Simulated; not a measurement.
# HF2K4, a composed functional: a self-consistent calculation at fixed positions

Program: an electronic-structure code (development build), plane waves with its own PAW datasets. The cell is a known structure type with other elements put in, then strained and with its atoms displaced. It was generated, and needn't be a real material.

## Input

Lengths are in Å, energies in eV and positions fractional. Keys for the starting density, mixing and convergence are left out.

```yaml
crystal:
  lattice:
    - [5.531935, 0.016976, 0.009334]
    - [-2.751266, 4.781166, -0.034413]
    - [0.004536, -3.24586, 8.517366]
  atoms:
    - { symbol: H, position: [0.035767, 0.012442, 0.966365] }
    - { symbol: F, position: [0.03855, 0.12189, 0.228366] }
    - { symbol: F, position: [0.919677, 0.821634, 0.73626] }
    - { symbol: K, position: [0.325175, 0.72612, 0.159697] }
    - { symbol: K, position: [0.647527, 0.261187, 0.841831] }
    - { symbol: K, position: [0.173065, 0.41701, 0.631821] }
    - { symbol: K, position: [0.771265, 0.598354, 0.411306] }
kpoints:
  mp_grid: { grid: [4, 4, 2], shift: [0.0, 0.5, 0.5] }
magnetization:
  spin_polarized: false
scf:
  occupations: { method: gaussian, width: 0.0507 }
  lower_state_search: "off"
hamiltonian:
  pseudopotentials: { kind: paw }
  xc: { exchange: { slater: 0.24, b88: 0.76 }, correlation: pbe }
basis:
  ecutwfc: 420
```

## Result

- Free energy: -7728.7821 eV per cell, -1104.1117 eV per atom (its zero depends on the PAW datasets)
- Energy extrapolated to zero smearing: -7728.7791 eV per cell
- Valence electrons: 51
- k-points at the start of the run: 16
- Spin: not polarised

Electrons near each atom are the smooth valence density's integral over a sphere (radii in Å: H 0.66, F 0.96, K 1.40). The spheres may overlap, only waves up to 11 Å⁻¹ are summed, and the values aren't ionic charges.

| Atom | Electrons |
|---|---|
| H 1 | 0.48 |
| F 2 | 6.58 |
| F 3 | 6.60 |
| K 4 | 7.79 |
| K 5 | 7.80 |
| K 6 | 7.80 |
| K 7 | 7.81 |

Long-wave Fourier components of the smooth valence density, as its integral over the cell times exp(-iG·r), in electrons:

| h k l | d, Å | Re | Im |
|---|---|---|---|
| 0 0 1 | 8.497 | -2.26 | 1.85 |
| 0 1 -1 | 4.718 | 3.79 | 0.24 |
| 1 0 0 | 4.717 | 10.0 | 1.41 |
| 1 -1 0 | 4.688 | 4.89 | -0.36 |
| 1 0 -1 | 4.500 | 1.11 | -3.21 |
| 1 -1 1 | 4.487 | -1.00 | -0.38 |
| 0 1 0 | 4.465 | -3.81 | 1.69 |
| 0 0 2 | 4.248 | -14.5 | -3.04 |
| 0 1 -2 | 3.852 | -12.0 | 0.40 |
| 1 0 1 | 3.830 | -10.8 | -1.94 |
| 1 -1 -1 | 3.806 | -12.2 | 1.95 |
| 1 -1 2 | 3.502 | 12.5 | -1.71 |
| 1 0 -2 | 3.502 | 11.1 | 6.41 |
| 0 1 1 | 3.469 | 11.5 | -4.45 |

This state isn't known to be the ground state.
